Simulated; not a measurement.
# Se7VP2Cs, a composed functional: a self-consistent calculation at fixed positions

Program: an electronic-structure code (development build), plane waves with its own PAW datasets. The cell is a known structure type with other elements put in, at an estimated volume. It was generated, and needn't be a real material.

## Input

Lengths are in Å, energies in eV and positions fractional. Keys for the starting density, mixing and convergence are left out.

```yaml
crystal:
  lattice:
    - [4.55518742, 5.09891605, 0.0]
    - [4.55518742, -5.09891605, 0.0]
    - [1.01182818, 0.0, -6.66680375]
  atoms:
    - { symbol: Se, position: [0.68501, 0.63181, 0.2895] }
    - { symbol: Se, position: [0.36819, 0.31499, 0.7105] }
    - { symbol: Se, position: [0.014, 0.986, 0.0] }
    - { symbol: Se, position: [0.8589, 0.5259, 0.8233] }
    - { symbol: Se, position: [0.4741, 0.1411, 0.1767] }
    - { symbol: Se, position: [0.181, 0.5426, 0.2334] }
    - { symbol: Se, position: [0.4574, 0.819, 0.7666] }
    - { symbol: V, position: [0.5, 0.5, 0.0] }
    - { symbol: P, position: [0.94832, 0.65352, 0.0836] }
    - { symbol: P, position: [0.34648, 0.05168, 0.9164] }
    - { symbol: Cs, position: [0.893, 0.107, 0.5] }
kpoints:
  mp_grid: { grid: [3, 3, 3], shift: [0.0, 0.0, 0.0] }
magnetization:
  spin_polarized: false
scf:
  occupations: { method: fermi_dirac }
  lower_state_search: "off"
hamiltonian:
  pseudopotentials: { kind: paw }
  xc: { exchange: b88, correlation: lyp }
basis:
  ecutwfc: 420
```

## Result

- Free energy: -48492.7796 eV per cell, -4408.4345 eV per atom (its zero depends on the PAW datasets)
- Energy extrapolated to zero smearing: -48492.6500 eV per cell
- Valence electrons: 144
- k-points at the start of the run: 10
- Spin: not polarised

Electrons near each atom are the smooth valence density's integral over a sphere (radii in Å: Se 1.40, V 1.40, P 1.39, Cs 1.40). The spheres may overlap, only waves up to 11 Å⁻¹ are summed, and the values aren't ionic charges.

| Atom | Electrons |
|---|---|
| Se 1 | 15.15 |
| Se 2 | 15.15 |
| Se 3 | 15.17 |
| Se 4 | 15.15 |
| Se 5 | 15.15 |
| Se 6 | 15.18 |
| Se 7 | 15.18 |
| V 8 | 12.02 |
| P 9 | 5.29 |
| P 10 | 5.29 |
| Cs 11 | 6.71 |

Long-wave Fourier components of the smooth valence density, as its integral over the cell times exp(-iG·r), in electrons:

| h k l | d, Å | Re | Im |
|---|---|---|---|
| 0 1 0 | 6.751 | -19.0 | 4.50 |
| 1 0 0 | 6.751 | -19.0 | -4.50 |
| 0 0 1 | 6.667 | 35.0 | 0.00 |
| 1 -1 0 | 5.099 | 18.2 | -15.0 |
| 0 1 1 | 5.035 | 3.64 | 10.0 |
| 1 0 1 | 5.035 | 3.64 | -10.0 |
| 1 1 0 | 4.504 | -11.2 | 0.00 |
| 0 1 -1 | 4.497 | -3.08 | -0.63 |
| 1 0 -1 | 4.497 | -3.08 | 0.63 |
| 1 -1 1 | 4.050 | 6.85 | -17.0 |
| 1 -1 -1 | 4.050 | 6.85 | -17.0 |
| 1 1 1 | 4.022 | 26.8 | 0.00 |
| 1 1 -1 | 3.497 | -9.38 | 0.00 |
| 0 2 0 | 3.376 | 24.4 | -20.0 |

This state isn't known to be the ground state.
